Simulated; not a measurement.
# In2Pd4La4, PBEsol: a self-consistent calculation at fixed positions

Program: an electronic-structure code (development build), plane waves with its own PAW datasets. The cell is a known structure type with other elements put in, at an estimated volume. It was generated, and needn't be a real material.

## Input

Lengths are in Å, energies in eV and positions fractional. Keys for the starting density, mixing and convergence are left out.

```yaml
crystal:
  lattice:
    - [7.8491, 0.0, 0.0]
    - [0.0, 7.8491, 0.0]
    - [0.0, 0.0, 4.022061]
  atoms:
    - { symbol: In, position: [0.0, 0.0, 0.0] }
    - { symbol: In, position: [0.5, 0.5, 0.0] }
    - { symbol: Pd, position: [0.38273, 0.88273, 0.0] }
    - { symbol: Pd, position: [0.11727, 0.38273, 0.0] }
    - { symbol: Pd, position: [0.61727, 0.11727, 0.0] }
    - { symbol: Pd, position: [0.88273, 0.61727, 0.0] }
    - { symbol: La, position: [0.17838, 0.67838, 0.5] }
    - { symbol: La, position: [0.32162, 0.17838, 0.5] }
    - { symbol: La, position: [0.82162, 0.32162, 0.5] }
    - { symbol: La, position: [0.67838, 0.82162, 0.5] }
kpoints:
  mp_grid: { grid: [3, 3, 5], shift: [0.5, 0.5, 0.0] }
magnetization:
  spin_polarized: false
scf:
  occupations: { method: cold, width: 0.1405 }
  lower_state_search: "off"
hamiltonian:
  pseudopotentials: { kind: paw }
  xc: pbesol
basis:
  ecutwfc: 420
```

## Result

- Free energy: -63330.3641 eV per cell, -6333.0364 eV per atom (its zero depends on the PAW datasets)
- Energy extrapolated to zero smearing: -63330.3660 eV per cell
- Valence electrons: 142
- k-points at the start of the run: 9
- Spin: not polarised

Electrons near each atom are the smooth valence density's integral over a sphere (radii in Å: In 1.40, Pd 1.40, La 1.40). The spheres may overlap, only waves up to 11 Å⁻¹ are summed, and the values aren't ionic charges.

| Atom | Electrons |
|---|---|
| In 1 | 11.45 |
| In 2 | 11.45 |
| Pd 3 | 17.36 |
| Pd 4 | 17.36 |
| Pd 5 | 17.36 |
| Pd 6 | 17.36 |
| La 7 | 8.23 |
| La 8 | 8.23 |
| La 9 | 8.23 |
| La 10 | 8.23 |

Long-wave Fourier components of the smooth valence density, as its integral over the cell times exp(-iG·r), in electrons:

| h k l | d, Å | Re | Im |
|---|---|---|---|
| 1 1 0 | 5.550 | -18.8 | 0.00 |
| 1 -1 0 | 5.550 | -18.8 | 0.00 |
| 0 0 1 | 4.022 | 51.1 | 0.00 |
| 0 2 0 | 3.925 | 9.36 | 0.00 |
| 2 0 0 | 3.925 | 9.36 | 0.00 |
| 1 2 0 | 3.510 | 20.5 | 0.00 |
| 1 -2 0 | 3.510 | -20.5 | 0.00 |
| 2 1 0 | 3.510 | -20.5 | 0.00 |
| 2 -1 0 | 3.510 | 20.5 | 0.00 |
| 1 1 1 | 3.257 | -7.56 | 0.00 |
| 1 1 -1 | 3.257 | -7.56 | 0.00 |
| 1 -1 1 | 3.257 | -7.56 | 0.00 |
| 1 -1 -1 | 3.257 | -7.56 | 0.00 |
| 0 2 1 | 2.809 | 27.2 | 0.00 |

This state isn't known to be the ground state.
